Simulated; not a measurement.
# Ho2Rh4, PBE: a self-consistent calculation at fixed positions

Program: an electronic-structure code (development build), plane waves with its own PAW datasets. The cell is a known structure type with other elements put in, at an estimated volume. It was generated, and needn't be a real material.

## Input

Lengths are in Å, energies in eV and positions fractional. Keys for the starting density, mixing and convergence are left out.

```yaml
crystal:
  lattice:
    - [0.0, 3.708746, 3.708746]
    - [3.708746, 0.0, 3.708746]
    - [3.708746, 3.708746, 0.0]
  atoms:
    - { symbol: Ho, position: [0.0, 0.0, 0.0] }
    - { symbol: Ho, position: [0.25, 0.25, 0.25] }
    - { symbol: Rh, position: [0.625, 0.625, 0.625] }
    - { symbol: Rh, position: [0.125, 0.625, 0.625] }
    - { symbol: Rh, position: [0.625, 0.625, 0.125] }
    - { symbol: Rh, position: [0.625, 0.125, 0.625] }
kpoints:
  mp_grid: { grid: [4, 4, 4], shift: [0.0, 0.0, 0.0] }
magnetization:
  spin_polarized: false
scf:
  occupations: { method: fermi_dirac, width: 0.0124 }
  lower_state_search: "off"
hamiltonian:
  pseudopotentials: { kind: paw }
  xc: pbe
basis:
  ecutwfc: 420
```

## Result

- Free energy: -48248.1830 eV per cell, -8041.3638 eV per atom (its zero depends on the PAW datasets)
- Energy extrapolated to zero smearing: -48248.1604 eV per cell
- Valence electrons: 110
- k-points at the start of the run: 8
- Spin: not polarised

Electrons near each atom are the smooth valence density's integral over a sphere (radii in Å: Ho 1.40, Rh 1.40). The spheres may overlap, only waves up to 11 Å⁻¹ are summed, and the values aren't ionic charges.

| Atom | Electrons |
|---|---|
| Ho 1 | 19.09 |
| Ho 2 | 19.09 |
| Rh 3 | 16.45 |
| Rh 4 | 16.45 |
| Rh 5 | 16.45 |
| Rh 6 | 16.45 |

Long-wave Fourier components of the smooth valence density, as its integral over the cell times exp(-iG·r), in electrons:

| h k l | d, Å | Re | Im |
|---|---|---|---|
| 0 0 1 | 4.282 | -2.46 | 2.46 |
| 0 1 0 | 4.282 | -2.46 | 2.46 |
| 1 0 0 | 4.282 | -2.46 | 2.46 |
| 1 1 1 | 4.282 | -2.46 | -2.46 |
| 0 1 -1 | 2.623 | 24.4 | 0.00 |
| 1 0 -1 | 2.623 | 24.4 | 0.00 |
| 1 1 2 | 2.623 | 24.4 | 0.00 |
| 1 -1 0 | 2.623 | 24.4 | 0.00 |
| 1 2 1 | 2.623 | 24.4 | 0.00 |
| 2 1 1 | 2.623 | 24.4 | 0.00 |
| 0 1 2 | 2.236 | 21.7 | 21.7 |
| 0 2 1 | 2.236 | 21.7 | 21.7 |
| 1 0 2 | 2.236 | 21.7 | 21.7 |
| 1 1 -1 | 2.236 | 21.7 | -21.7 |

This state isn't known to be the ground state.
